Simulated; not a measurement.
# Li6Ce2Tl4, r2SCAN +U: a self-consistent calculation at fixed positions

Program: an electronic-structure code (development build), plane waves with its own PAW datasets. The cell is a known structure type with other elements put in, at an estimated volume. It was generated, and needn't be a real material.

## Input

Lengths are in Å, energies in eV and positions fractional. Keys for the starting density, mixing and convergence are left out.

```yaml
crystal:
  lattice:
    - [0.0, 8.1399583, 0.0]
    - [4.69961158, 0.0, 0.0]
    - [0.0, 0.0, 7.51053822]
  atoms:
    - { symbol: Li, position: [0.33335, 0.99995, 0.647] }
    - { symbol: Li, position: [0.83335, 0.49995, 0.647] }
    - { symbol: Li, position: [0.16665, 0.50005, 0.353] }
    - { symbol: Li, position: [0.66665, 5.0e-05, 0.353] }
    - { symbol: Li, position: [0.0, 0.0, 0.5] }
    - { symbol: Li, position: [0.5, 0.5, 0.5] }
    - { symbol: Ce, position: [0.0, 0.0, 0.0], spin: 1.0 }
    - { symbol: Ce, position: [0.5, 0.5, 0.0], spin: 1.0 }
    - { symbol: Tl, position: [0.33335, 0.99995, 0.25328] }
    - { symbol: Tl, position: [0.83335, 0.49995, 0.25328] }
    - { symbol: Tl, position: [0.16665, 0.50005, 0.74672] }
    - { symbol: Tl, position: [0.66665, 5.0e-05, 0.74672] }
kpoints:
  mp_grid: { grid: [3, 4, 3], shift: [0.5, 0.0, 0.0] }
magnetization:
  spin_polarized: true
scf:
  occupations: { method: fermi_dirac }
hamiltonian:
  pseudopotentials: { kind: paw }
  xc: r2scan
  hubbard:
    projectors: all-electron-ortho-atomic
    sites: [{ species: Ce, l: f, u_eff: 2.02 }]
basis:
  ecutwfc: 500
```

## Result

- Free energy: -60247.5723 eV per cell, -5020.6310 eV per atom (its zero depends on the PAW datasets)
- Energy extrapolated to zero smearing: -60247.4329 eV per cell
- Valence electrons: 94
- k-points at the start of the run: 19
- Spin: collinear
- Total spin moment of the cell: about 2.7 μB

Electrons near each atom are the smooth valence density's integral over a sphere (radii in Å: Li 1.40, Ce 1.40, Tl 1.40). The spheres may overlap, only waves up to 11 Å⁻¹ are summed, and the values aren't ionic charges. The spin moments are the program's own, from other spheres that don't overlap.

| Atom | Electrons | Spin moment, μB |
|---|---|---|
| Li 1 | 2.67 | 0.00 |
| Li 2 | 2.67 | 0.00 |
| Li 3 | 2.67 | 0.00 |
| Li 4 | 2.67 | 0.00 |
| Li 5 | 2.52 | 0.00 |
| Li 6 | 2.52 | 0.00 |
| Ce 7 | 9.23 | 1.10 |
| Ce 8 | 9.23 | 1.10 |
| Tl 9 | 11.39 | 0.02 |
| Tl 10 | 11.39 | 0.02 |
| Tl 11 | 11.39 | 0.02 |
| Tl 12 | 11.39 | 0.02 |

Long-wave Fourier components of the smooth valence density, as its integral over the cell times exp(-iG·r), in electrons:

| h k l | d, Å | Re | Im |
|---|---|---|---|
| 0 0 1 | 7.511 | 7.24 | 0.00 |
| 1 1 0 | 4.070 | -4.58 | 0.00 |
| 1 -1 0 | 4.070 | -4.60 | 0.00 |
| 2 0 0 | 4.070 | -4.62 | 0.00 |
| 0 0 2 | 3.755 | -19.9 | 0.00 |
| 1 1 1 | 3.578 | -12.4 | 0.00 |
| 1 1 -1 | 3.578 | 33.1 | 0.00 |
| 1 -1 1 | 3.578 | -12.4 | 0.00 |
| 1 -1 -1 | 3.578 | 33.1 | 0.00 |
| 2 0 1 | 3.578 | 33.1 | 0.00 |
| 2 0 -1 | 3.578 | -12.4 | 0.00 |
| 1 1 2 | 2.760 | 19.7 | 0.00 |
| 1 1 -2 | 2.760 | 29.7 | 0.00 |
| 1 -1 2 | 2.760 | 19.7 | 0.00 |

This state isn't known to be the ground state. An open f shell has many self-consistent states, and a run often ends in a higher one.
